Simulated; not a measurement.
# Ir8B4, a composed functional: a self-consistent calculation at fixed positions

Program: an electronic-structure code (development build), plane waves with its own PAW datasets. The cell is a known structure type with other elements put in, then strained and with its atoms displaced. It was generated, and needn't be a real material.

## Input

Lengths are in Å, energies in eV and positions fractional. Keys for the starting density, mixing and convergence are left out.

```yaml
crystal:
  lattice:
    - [5.414085, 0.044341, -0.087966]
    - [0.03256, 3.952898, -0.004796]
    - [-0.120751, -0.008966, 7.512892]
  atoms:
    - { symbol: Ir, position: [0.163606, 0.257876, 0.580686] }
    - { symbol: Ir, position: [0.330878, 0.760732, 0.075117] }
    - { symbol: Ir, position: [0.673973, 0.257286, 0.918223] }
    - { symbol: Ir, position: [0.824095, 0.753133, 0.415707] }
    - { symbol: Ir, position: [0.013671, 0.244534, 0.211939] }
    - { symbol: Ir, position: [0.46938, 0.750991, 0.703693] }
    - { symbol: Ir, position: [0.52001, 0.249972, 0.294856] }
    - { symbol: Ir, position: [0.978953, 0.759254, 0.802225] }
    - { symbol: B, position: [0.721109, 0.243266, 0.602128] }
    - { symbol: B, position: [0.770276, 0.722083, 0.102511] }
    - { symbol: B, position: [0.21923, 0.235757, 0.899984] }
    - { symbol: B, position: [0.268489, 0.747012, 0.400746] }
kpoints:
  mp_grid: { grid: [4, 5, 3], shift: [0.5, 0.0, 0.5] }
magnetization:
  spin_polarized: false
scf:
  occupations: { method: fermi_dirac, width: 0.0674 }
  lower_state_search: "off"
hamiltonian:
  pseudopotentials: { kind: paw }
  xc: { exchange: slater, correlation: lyp }
basis:
  ecutwfc: 420
```

## Result

- Free energy: -93054.6983 eV per cell, -7754.5582 eV per atom (its zero depends on the PAW datasets)
- Energy extrapolated to zero smearing: -93054.6289 eV per cell
- Valence electrons: 148
- k-points at the start of the run: 30
- Spin: not polarised

Electrons near each atom are the smooth valence density's integral over a sphere (radii in Å: Ir 1.40, B 1.15). The spheres may overlap, only waves up to 11 Å⁻¹ are summed, and the values aren't ionic charges.

| Atom | Electrons |
|---|---|
| Ir 1 | 15.96 |
| Ir 2 | 15.95 |
| Ir 3 | 15.96 |
| Ir 4 | 15.98 |
| Ir 5 | 15.91 |
| Ir 6 | 15.91 |
| Ir 7 | 15.92 |
| Ir 8 | 15.92 |
| B 9 | 2.47 |
| B 10 | 2.54 |
| B 11 | 2.50 |
| B 12 | 2.46 |

Long-wave Fourier components of the smooth valence density, as its integral over the cell times exp(-iG·r), in electrons:

| h k l | d, Å | Re | Im |
|---|---|---|---|
| 0 0 1 | 7.510 | 0.27 | -0.15 |
| 1 0 0 | 5.411 | 0.51 | 0.46 |
| 1 0 -1 | 4.459 | -8.05 | 0.21 |
| 1 0 1 | 4.325 | -4.56 | 0.26 |
| 0 1 0 | 3.953 | 0.99 | -0.04 |
| 0 0 2 | 3.755 | -12.7 | 2.39 |
| 0 1 -1 | 3.501 | 18.3 | 1.52 |
| 0 1 1 | 3.495 | -17.0 | 0.78 |
| 1 1 0 | 3.217 | 1.79 | -1.61 |
| 1 -1 0 | 3.167 | -0.61 | 0.26 |
| 1 0 -2 | 3.133 | 28.2 | -1.85 |
| 1 0 2 | 3.039 | -28.3 | 0.73 |
| 1 1 -1 | 2.980 | 25.1 | -1.93 |
| 1 -1 -1 | 2.937 | -23.4 | -2.00 |

This state isn't known to be the ground state.
